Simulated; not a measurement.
# Y3B3Mg3, a composed functional: a self-consistent calculation at fixed positions

Program: an electronic-structure code (development build), plane waves with its own PAW datasets. The cell is a known structure type with other elements put in, at an estimated volume. It was generated, and needn't be a real material.

## Input

Lengths are in Å, energies in eV and positions fractional. Keys for the starting density, mixing and convergence are left out.

```yaml
crystal:
  lattice:
    - [3.420654, 5.924745, 0.0]
    - [-3.420654, 5.924745, 0.0]
    - [0.0, 0.0, 4.160465]
  atoms:
    - { symbol: "Y", position: [0.57308, 0.42692, 0.5] }
    - { symbol: "Y", position: [0.42692, 0.0, 0.5] }
    - { symbol: "Y", position: [0.0, 0.57308, 0.5] }
    - { symbol: B, position: [0.3333, 0.3334, 0.0] }
    - { symbol: B, position: [0.6667, 0.6666, 0.0] }
    - { symbol: B, position: [0.0, 0.0, 0.5] }
    - { symbol: Mg, position: [0.2443, 0.7557, 0.0] }
    - { symbol: Mg, position: [0.7557, 0.0, 0.0] }
    - { symbol: Mg, position: [0.0, 0.2443, 0.0] }
kpoints:
  mp_grid: { grid: [3, 3, 4], shift: [0.0, 0.0, 0.0] }
magnetization:
  spin_polarized: false
scf:
  occupations: { method: fermi_dirac }
  lower_state_search: "off"
hamiltonian:
  pseudopotentials: { kind: paw }
  xc: { exchange: b88, correlation: none }
basis:
  ecutwfc: 420
```

## Result

- Free energy: -17623.2732 eV per cell, -1958.1415 eV per atom (its zero depends on the PAW datasets)
- Energy extrapolated to zero smearing: -17623.2421 eV per cell
- Valence electrons: 72
- k-points at the start of the run: 12
- Spin: not polarised

Electrons near each atom are the smooth valence density's integral over a sphere (radii in Å: Y 1.40, B 1.15, Mg 1.40). The spheres may overlap, only waves up to 11 Å⁻¹ are summed, and the values aren't ionic charges.

| Atom | Electrons |
|---|---|
| Y 1 | 8.87 |
| Y 2 | 8.87 |
| Y 3 | 8.87 |
| B 4 | 2.48 |
| B 5 | 2.48 |
| B 6 | 2.43 |
| Mg 7 | 9.07 |
| Mg 8 | 9.07 |
| Mg 9 | 9.07 |

Long-wave Fourier components of the smooth valence density, as its integral over the cell times exp(-iG·r), in electrons:

| h k l | d, Å | Re | Im |
|---|---|---|---|
| 0 1 0 | 5.925 | 2.54 | 0.00 |
| 1 0 0 | 5.925 | 2.54 | 0.00 |
| 1 1 0 | 5.925 | 2.54 | 0.00 |
| 0 0 1 | 4.160 | 5.10 | 0.00 |
| 1 2 0 | 3.421 | -8.66 | 4.36 |
| 1 -1 0 | 3.421 | -8.66 | 4.36 |
| 2 1 0 | 3.421 | -8.66 | -4.36 |
| 0 1 1 | 3.405 | 9.28 | 0.00 |
| 0 1 -1 | 3.405 | 9.28 | 0.00 |
| 1 0 1 | 3.405 | 9.28 | 0.00 |
| 1 0 -1 | 3.405 | 9.28 | 0.00 |
| 1 1 1 | 3.405 | 9.28 | 0.00 |
| 1 1 -1 | 3.405 | 9.28 | 0.00 |
| 0 2 0 | 2.962 | 4.32 | 0.00 |

This state isn't known to be the ground state.
